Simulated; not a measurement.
# PdHgCl6Cs2, r2SCAN: a self-consistent calculation at fixed positions

Program: an electronic-structure code (development build), plane waves with its own PAW datasets. The cell is strained, with displaced atoms. It was generated, and needn't be a real material.

## Input

Lengths are in Å, energies in eV and positions fractional. Keys for the starting density, mixing and convergence are left out.

```yaml
crystal:
  lattice:
    - [-0.013317, 7.492551, -0.028198]
    - [7.43188, -0.013317, -0.048247]
    - [3.744578, 3.760246, -5.454994]
  atoms:
    - { symbol: Pd, position: [0.999169, 0.016744, 0.00873] }
    - { symbol: Hg, position: [0.495554, 0.492202, 0.008633] }
    - { symbol: Cl, position: [0.288908, 0.29403, 0.408613] }
    - { symbol: Cl, position: [0.717283, 0.733876, 0.558721] }
    - { symbol: Cs, position: [0.743136, 0.23703, 0.512414] }
    - { symbol: Cs, position: [0.252529, 0.735644, 0.498952] }
    - { symbol: Cl, position: [0.204428, 0.203982, 0.018638] }
    - { symbol: Cl, position: [0.218422, 0.781155, 0.99265] }
    - { symbol: Cl, position: [0.801319, 0.790131, 0.985893] }
    - { symbol: Cl, position: [0.794902, 0.234711, 0.976815] }
kpoints:
  mp_grid: { grid: [3, 3, 4], shift: [0.5, 0.0, 0.0] }
magnetization:
  spin_polarized: false
scf:
  occupations: { method: fermi_dirac }
  lower_state_search: "off"
hamiltonian:
  pseudopotentials: { kind: paw }
  xc: r2scan
basis:
  ecutwfc: 500
```

## Result

- Free energy: -38700.0926 eV per cell, -3870.0093 eV per atom (its zero depends on the PAW datasets)
- Energy extrapolated to zero smearing: -38700.0925 eV per cell
- Valence electrons: 98
- k-points at the start of the run: 19
- Spin: not polarised

Electrons near each atom are the smooth valence density's integral over a sphere (radii in Å: Pd 1.40, Hg 1.40, Cl 1.28, Cs 1.40). The spheres may overlap, only waves up to 11 Å⁻¹ are summed, and the values aren't ionic charges.

| Atom | Electrons |
|---|---|
| Pd 1 | 17.53 |
| Hg 2 | 18.65 |
| Cl 3 | 6.35 |
| Cl 4 | 6.20 |
| Cs 5 | 6.67 |
| Cs 6 | 6.67 |
| Cl 7 | 6.39 |
| Cl 8 | 6.22 |
| Cl 9 | 6.24 |
| Cl 10 | 6.30 |

Long-wave Fourier components of the smooth valence density, as its integral over the cell times exp(-iG·r), in electrons:

| h k l | d, Å | Re | Im |
|---|---|---|---|
| 1 0 1 | 6.184 | 0.06 | -0.55 |
| 0 1 1 | 6.166 | -0.12 | -2.31 |
| 1 0 0 | 6.140 | 1.90 | -0.51 |
| 0 1 0 | 6.091 | 1.08 | -2.28 |
| 0 0 1 | 5.416 | 32.8 | -1.42 |
| 1 -1 0 | 5.286 | 32.0 | 2.49 |
| 1 1 1 | 5.267 | 32.4 | -2.62 |
| 1 1 2 | 3.804 | 29.1 | -2.64 |
| 1 -1 -1 | 3.790 | 29.2 | 3.20 |
| 1 -1 1 | 3.776 | 28.8 | -4.03 |
| 1 1 0 | 3.749 | 29.3 | 0.67 |
| 2 0 1 | 3.746 | 29.1 | 0.23 |
| 0 2 1 | 3.716 | 27.8 | -2.50 |
| 0 1 2 | 3.264 | 5.88 | -0.89 |

This state isn't known to be the ground state.
